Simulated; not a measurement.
# Ca3O3, a composed functional: a self-consistent calculation at fixed positions

Program: an electronic-structure code (development build), plane waves with its own PAW datasets. The cell is a slab in vacuum. It was generated, and needn't be a real material.

## Input

Lengths are in Å, energies in eV and positions fractional. Keys for the starting density, mixing and convergence are left out.

```yaml
crystal:
  lattice:
    - [3.312865, 0.0, 0.0]
    - [1.557359, 2.855458, 0.0]
    - [0.0, 0.0, 23.66719954]
  atoms:
    - { symbol: Ca, position: [0.924211, 0.894472, 0.35914684] }
    - { symbol: Ca, position: [0.554054, 0.630384, 0.46341291] }
    - { symbol: Ca, position: [0.213973, 0.230737, 0.57698497] }
    - { symbol: O, position: [0.262734, 0.220619, 0.40749296] }
    - { symbol: O, position: [0.923985, 0.907487, 0.52768678] }
    - { symbol: O, position: [0.605093, 0.552732, 0.64085316] }
kpoints:
  mp_grid: { grid: [6, 6, 1], shift: [0.0, 0.5, 0.0] }
magnetization:
  spin_polarized: false
scf:
  occupations: { method: fermi_dirac, width: 0.0807 }
  lower_state_search: "off"
hamiltonian:
  pseudopotentials: { kind: paw }
  xc: { exchange: slater, correlation: pbe }
efield:
  axis: 3
  dipole_correction: true
basis:
  ecutwfc: 420
```

## Result

- Free energy: -6899.9862 eV per cell, -1149.9977 eV per atom (its zero depends on the PAW datasets)
- Energy extrapolated to zero smearing: -6899.9129 eV per cell
- Valence electrons: 48
- k-points at the start of the run: 18
- Spin: not polarised

Electrons near each atom are the smooth valence density's integral over a sphere (radii in Å: Ca 1.40, O 0.95). The spheres may overlap, only waves up to 11 Å⁻¹ are summed, and the values aren't ionic charges.

| Atom | Electrons |
|---|---|
| Ca 1 | 8.80 |
| Ca 2 | 8.86 |
| Ca 3 | 8.88 |
| O 4 | 5.68 |
| O 5 | 5.62 |
| O 6 | 5.27 |

Long-wave Fourier components of the smooth valence density, as its integral over the cell times exp(-iG·r), in electrons:

| h k l | d, Å | Re | Im |
|---|---|---|---|
| 0 0 1 | 23.667 | -39.2 | -2.86 |
| 0 0 2 | 11.834 | 18.7 | 3.26 |
| 0 0 3 | 7.889 | 0.98 | -1.12 |
| 0 0 4 | 5.917 | -10.1 | -1.63 |
| 0 0 5 | 4.733 | 7.98 | 3.12 |
| 0 0 6 | 3.945 | -0.99 | -2.70 |
| 0 0 7 | 3.381 | -3.32 | 0.90 |
| 0 0 8 | 2.958 | 1.84 | 1.22 |
| 1 0 0 | 2.908 | 1.09 | -0.79 |
| 1 0 1 | 2.887 | -0.51 | -2.28 |
| 1 0 -1 | 2.887 | -0.59 | 5.07 |
| 0 1 0 | 2.856 | 1.64 | 1.36 |
| 0 1 1 | 2.835 | 0.72 | -5.81 |
| 0 1 -1 | 2.835 | -3.49 | 4.15 |

This state isn't known to be the ground state.
